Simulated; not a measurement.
# Os4K4O8, PBE: a self-consistent calculation at fixed positions

Program: an electronic-structure code (development build), plane waves with its own PAW datasets. The cell is a known structure type with other elements put in, then strained and with its atoms displaced. It was generated, and needn't be a real material.

## Input

Lengths are in Å, energies in eV and positions fractional. Keys for the starting density, mixing and convergence are left out.

```yaml
crystal:
  lattice:
    - [6.422193, -0.007224, 0.033026]
    - [-0.009089, 8.047718, -0.034591]
    - [0.031308, -0.026064, 6.097214]
  atoms:
    - { symbol: Os, position: [0.059653, 0.093327, 0.998726] }
    - { symbol: Os, position: [0.936415, 0.87356, 0.478922] }
    - { symbol: Os, position: [0.460187, 0.616645, 0.525619] }
    - { symbol: Os, position: [0.541049, 0.344485, 0.026401] }
    - { symbol: K, position: [0.437932, 0.141995, 0.491728] }
    - { symbol: K, position: [0.559042, 0.829182, 0.986673] }
    - { symbol: K, position: [0.090937, 0.672648, 0.019426] }
    - { symbol: K, position: [0.925493, 0.355423, 0.463566] }
    - { symbol: O, position: [0.044577, 0.051666, 0.279635] }
    - { symbol: O, position: [0.988248, 0.935823, 0.832122] }
    - { symbol: O, position: [0.453196, 0.589354, 0.826505] }
    - { symbol: O, position: [0.496786, 0.421721, 0.364554] }
    - { symbol: O, position: [0.368597, 0.137218, 0.940788] }
    - { symbol: O, position: [0.621549, 0.845514, 0.456251] }
    - { symbol: O, position: [0.108024, 0.658662, 0.380515] }
    - { symbol: O, position: [0.885756, 0.390618, 0.93928] }
kpoints:
  mp_grid: { grid: [3, 3, 3], shift: [0.0, 0.0, 0.0] }
magnetization:
  spin_polarized: false
scf:
  occupations: { method: fermi_dirac }
  lower_state_search: "off"
hamiltonian:
  pseudopotentials: { kind: paw }
  xc: pbe
basis:
  ecutwfc: 420
```

## Result

- Free energy: -56212.4092 eV per cell, -3513.2756 eV per atom (its zero depends on the PAW datasets)
- Energy extrapolated to zero smearing: -56212.1718 eV per cell
- Valence electrons: 148
- k-points at the start of the run: 14
- Spin: not polarised

Electrons near each atom are the smooth valence density's integral over a sphere (radii in Å: Os 1.40, K 1.40, O 0.95). The spheres may overlap, only waves up to 11 Å⁻¹ are summed, and the values aren't ionic charges.

| Atom | Electrons |
|---|---|
| Os 1 | 15.85 |
| Os 2 | 14.68 |
| Os 3 | 15.05 |
| Os 4 | 14.41 |
| K 5 | 7.89 |
| K 6 | 7.93 |
| K 7 | 8.01 |
| K 8 | 7.84 |
| O 9 | 5.80 |
| O 10 | 5.83 |
| O 11 | 5.65 |
| O 12 | 5.66 |
| O 13 | 5.58 |
| O 14 | 5.55 |
| O 15 | 5.50 |
| O 16 | 5.39 |

Long-wave Fourier components of the smooth valence density, as its integral over the cell times exp(-iG·r), in electrons:

| h k l | d, Å | Re | Im |
|---|---|---|---|
| 0 1 0 | 8.047 | 3.56 | 3.95 |
| 1 0 0 | 6.422 | -1.29 | -3.26 |
| 0 0 1 | 6.097 | 1.92 | -5.25 |
| 1 -1 0 | 5.025 | 29.6 | -5.82 |
| 1 1 0 | 5.014 | 28.7 | 2.79 |
| 0 1 -1 | 4.880 | 8.92 | -21.7 |
| 0 1 1 | 4.840 | 0.92 | -22.5 |
| 1 0 1 | 4.444 | 3.69 | -12.3 |
| 1 0 -1 | 4.399 | 3.82 | -0.19 |
| 0 2 0 | 4.024 | 0.32 | 0.57 |
| 1 -1 1 | 3.903 | -8.11 | -11.2 |
| 1 1 1 | 3.878 | 9.64 | -10.2 |
| 1 1 -1 | 3.868 | -3.68 | -9.15 |
| 1 -1 -1 | 3.852 | 3.42 | -13.7 |

This state isn't known to be the ground state.
